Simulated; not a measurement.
# AuLu, PBE0 with spin-orbit coupling: a self-consistent calculation at fixed positions

Program: an electronic-structure code (development build), plane waves with its own PAW datasets. The cell matches entry 1510226 of the Crystallography Open Database, at 0.976 times its volume per atom.

## Input

Lengths are in Å, energies in eV and positions fractional. Keys for the starting density, mixing and convergence are left out.

```yaml
crystal:
  lattice:
    - [3.466863, 0.0, 0.0]
    - [0.0, 3.466863, 0.0]
    - [0.0, 0.0, 3.466863]
  atoms:
    - { symbol: Au, position: [0.0, 0.0, 0.0] }
    - { symbol: Lu, position: [0.5, 0.5, 0.5] }
kpoints:
  mp_grid: { grid: [3, 3, 3], shift: [0, 0, 0] }
magnetization:
  noncollinear: true
  spin_orbit: true
scf:
  occupations: { method: fermi_dirac }
hamiltonian:
  pseudopotentials: { kind: paw_fr }
  xc: pbe0
basis:
  ecutwfc: 420
```

## Result

The hybrid ran on the mesh above. Its free energy and density were then corrected to a 5×5×5 mesh, by adding the change that a PBE run showed between the two meshes.

- Free energy: -27895.7131 eV per cell, -13947.8565 eV per atom (its zero depends on the PAW datasets)
- Valence electrons: 44
- k-points at the start of the run: 4
- Spin: spinor wavefunctions, with every site's spin moment under 0.01 μB

Electrons near each atom are the smooth valence density's integral over a sphere (radii in Å: Au 1.40, Lu 1.40). The spheres may overlap, only waves up to 11 Å⁻¹ are summed, and the values aren't ionic charges.

| Atom | Electrons |
|---|---|
| Au 1 | 18.00 |
| Lu 2 | 22.85 |

Long-wave Fourier components of the smooth valence density, as its integral over the cell times exp(-iG·r), in electrons:

| h k l | d, Å | Re | Im |
|---|---|---|---|
| 0 0 1 | 3.467 | -5.34 | 0.00 |
| 0 1 0 | 3.467 | -5.34 | 0.00 |
| 1 0 0 | 3.467 | -5.34 | 0.00 |
| 0 1 1 | 2.451 | 24.4 | 0.00 |
| 0 1 -1 | 2.451 | 24.4 | 0.00 |
| 1 0 1 | 2.451 | 24.4 | 0.00 |
| 1 0 -1 | 2.451 | 24.4 | 0.00 |
| 1 1 0 | 2.451 | 24.4 | 0.00 |
| 1 -1 0 | 2.451 | 24.4 | 0.00 |
| 1 1 1 | 2.002 | -5.71 | 0.00 |
| 1 1 -1 | 2.002 | -5.71 | 0.00 |
| 1 -1 1 | 2.002 | -5.71 | 0.00 |
| 1 -1 -1 | 2.002 | -5.71 | 0.00 |
| 0 0 2 | 1.733 | 15.9 | 0.00 |

This state isn't known to be the ground state.
